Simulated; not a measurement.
# F6AsKSb4Pr2Pd2, r2SCAN: a self-consistent calculation at fixed positions

Program: an electronic-structure code (development build), plane waves with its own PAW datasets. The cell is a stack of two films. It was generated, and needn't be a real material.

## Input

Lengths are in Å, energies in eV and positions fractional. Keys for the starting density, mixing and convergence are left out.

```yaml
crystal:
  lattice:
    - [4.874981, 0.046323, -0.014503]
    - [-0.386775, -4.725777, -0.04239]
    - [-0.046758, 0.140595, 15.551788]
  atoms:
    - { symbol: F, position: [0.572874, 0.58221, 0.105133] }
    - { symbol: F, position: [0.520258, 0.168359, 0.222775] }
    - { symbol: F, position: [0.169748, 0.522764, 0.225572] }
    - { symbol: F, position: [0.015099, 0.015794, 0.16593] }
    - { symbol: F, position: [0.071942, 0.427907, 0.040135] }
    - { symbol: F, position: [0.414358, 0.067113, 0.037031] }
    - { symbol: As, position: [0.304142, 0.299133, 0.131312] }
    - { symbol: K, position: [0.725094, 0.717028, 0.305567] }
    - { symbol: Sb, position: [0.756545, 0.038717, 0.759186] }
    - { symbol: Sb, position: [0.248378, 0.556682, 0.758632] }
    - { symbol: Sb, position: [0.755024, 0.553559, 0.850766] }
    - { symbol: Sb, position: [0.242436, 0.047179, 0.662653] }
    - { symbol: Pr, position: [0.754435, 0.552793, 0.615946] }
    - { symbol: Pr, position: [0.262243, 0.068802, 0.902651] }
    - { symbol: Pd, position: [0.742528, 0.052626, 0.460577] }
    - { symbol: Pd, position: [0.258911, 0.561718, 0.458939] }
kpoints:
  mp_grid: { grid: [4, 4, 2], shift: [0.5, 0.0, 0.0] }
magnetization:
  spin_polarized: false
scf:
  occupations: { method: fermi_dirac }
  lower_state_search: standard
hamiltonian:
  pseudopotentials: { kind: paw }
  xc: r2scan
basis:
  ecutwfc: 500
```

## Result

- Free energy: -65127.0246 eV per cell, -4070.4390 eV per atom (its zero depends on the PAW datasets)
- Energy extrapolated to zero smearing: -65126.6527 eV per cell
- Valence electrons: 188
- k-points at the start of the run: 16
- Spin: not polarised

Electrons near each atom are the smooth valence density's integral over a sphere (radii in Å: F 0.96, As 1.40, K 1.40, Sb 1.40, Pr 1.40, Pd 1.40). The spheres may overlap, only waves up to 11 Å⁻¹ are summed, and the values aren't ionic charges.

| Atom | Electrons |
|---|---|
| F 1 | 6.70 |
| F 2 | 6.69 |
| F 3 | 6.69 |
| F 4 | 6.66 |
| F 5 | 6.68 |
| F 6 | 6.76 |
| As 7 | 14.82 |
| K 8 | 7.83 |
| Sb 9 | 13.39 |
| Sb 10 | 13.39 |
| Sb 11 | 13.30 |
| Sb 12 | 13.23 |
| Pr 13 | 10.38 |
| Pr 14 | 10.43 |
| Pd 15 | 17.00 |
| Pd 16 | 16.96 |

Long-wave Fourier components of the smooth valence density, as its integral over the cell times exp(-iG·r), in electrons:

| h k l | d, Å | Re | Im |
|---|---|---|---|
| 0 0 1 | 15.550 | 0.98 | 13.7 |
| 0 0 2 | 7.775 | -12.8 | -12.3 |
| 0 0 3 | 5.183 | -32.5 | -31.3 |
| 1 0 0 | 4.855 | -7.87 | -13.3 |
| 0 1 0 | 4.721 | -6.87 | -10.6 |
| 1 0 -1 | 4.644 | 4.17 | -21.5 |
| 1 0 1 | 4.624 | -10.7 | -8.59 |
| 0 1 -1 | 4.541 | 3.94 | -20.6 |
| 0 1 1 | 4.495 | -11.4 | -10.1 |
| 1 0 -2 | 4.132 | 18.8 | -5.89 |
| 1 0 2 | 4.104 | -24.1 | -1.19 |
| 0 1 -2 | 4.069 | 17.3 | -2.54 |
| 0 1 2 | 4.003 | -17.4 | -5.75 |
| 0 0 4 | 3.887 | 5.66 | 19.5 |

This state isn't known to be the ground state.
